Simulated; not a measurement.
# Pd2InMn, a composed functional: a self-consistent calculation at fixed positions

Program: an electronic-structure code (development build), plane waves with its own PAW datasets. The cell is a known structure type with other elements put in, at an estimated volume. It was generated, and needn't be a real material.

## Input

Lengths are in Å, energies in eV and positions fractional. Keys for the starting density, mixing and convergence are left out.

```yaml
crystal:
  lattice:
    - [0.0, 3.185488, 3.185488]
    - [3.185488, 0.0, 3.185488]
    - [3.185488, 3.185488, 0.0]
  atoms:
    - { symbol: Pd, position: [0.5, 0.5, 0.5] }
    - { symbol: In, position: [0.75, 0.75, 0.75] }
    - { symbol: Mn, position: [0.25, 0.25, 0.25] }
    - { symbol: Pd, position: [0.0, 0.0, 0.0] }
kpoints:
  mp_grid: { grid: [5, 5, 5], shift: [0.0, 0.0, 0.0] }
magnetization:
  spin_polarized: false
scf:
  occupations: { method: fermi_dirac }
  lower_state_search: "off"
hamiltonian:
  pseudopotentials: { kind: paw }
  xc: { exchange: r2scan, correlation: pbe }
basis:
  ecutwfc: 500
```

## Result

- Free energy: -23484.6729 eV per cell, -5871.1682 eV per atom (its zero depends on the PAW datasets)
- Energy extrapolated to zero smearing: -23484.5638 eV per cell
- Valence electrons: 64
- k-points at the start of the run: 10
- Spin: not polarised

Electrons near each atom are the smooth valence density's integral over a sphere (radii in Å: Pd 1.40, In 1.40, Mn 1.40). The spheres may overlap, only waves up to 11 Å⁻¹ are summed, and the values aren't ionic charges.

| Atom | Electrons |
|---|---|
| Pd 1 | 17.37 |
| In 2 | 11.60 |
| Mn 3 | 14.23 |
| Pd 4 | 17.37 |

Long-wave Fourier components of the smooth valence density, as its integral over the cell times exp(-iG·r), in electrons:

| h k l | d, Å | Re | Im |
|---|---|---|---|
| 0 0 1 | 3.678 | 0.00 | -2.75 |
| 0 1 0 | 3.678 | 0.00 | -2.75 |
| 1 0 0 | 3.678 | 0.00 | -2.75 |
| 1 1 1 | 3.678 | 0.00 | 2.75 |
| 0 1 1 | 3.186 | 5.75 | 0.00 |
| 1 0 1 | 3.186 | 5.75 | 0.00 |
| 1 1 0 | 3.186 | 5.75 | 0.00 |
| 0 1 -1 | 2.252 | 31.4 | 0.00 |
| 1 0 -1 | 2.252 | 31.4 | 0.00 |
| 1 1 2 | 2.252 | 31.4 | 0.00 |
| 1 2 1 | 2.252 | 31.4 | 0.00 |
| 1 -1 0 | 2.252 | 31.4 | 0.00 |
| 2 1 1 | 2.252 | 31.4 | 0.00 |
| 0 1 2 | 1.921 | 0.00 | 2.70 |

This state isn't known to be the ground state.
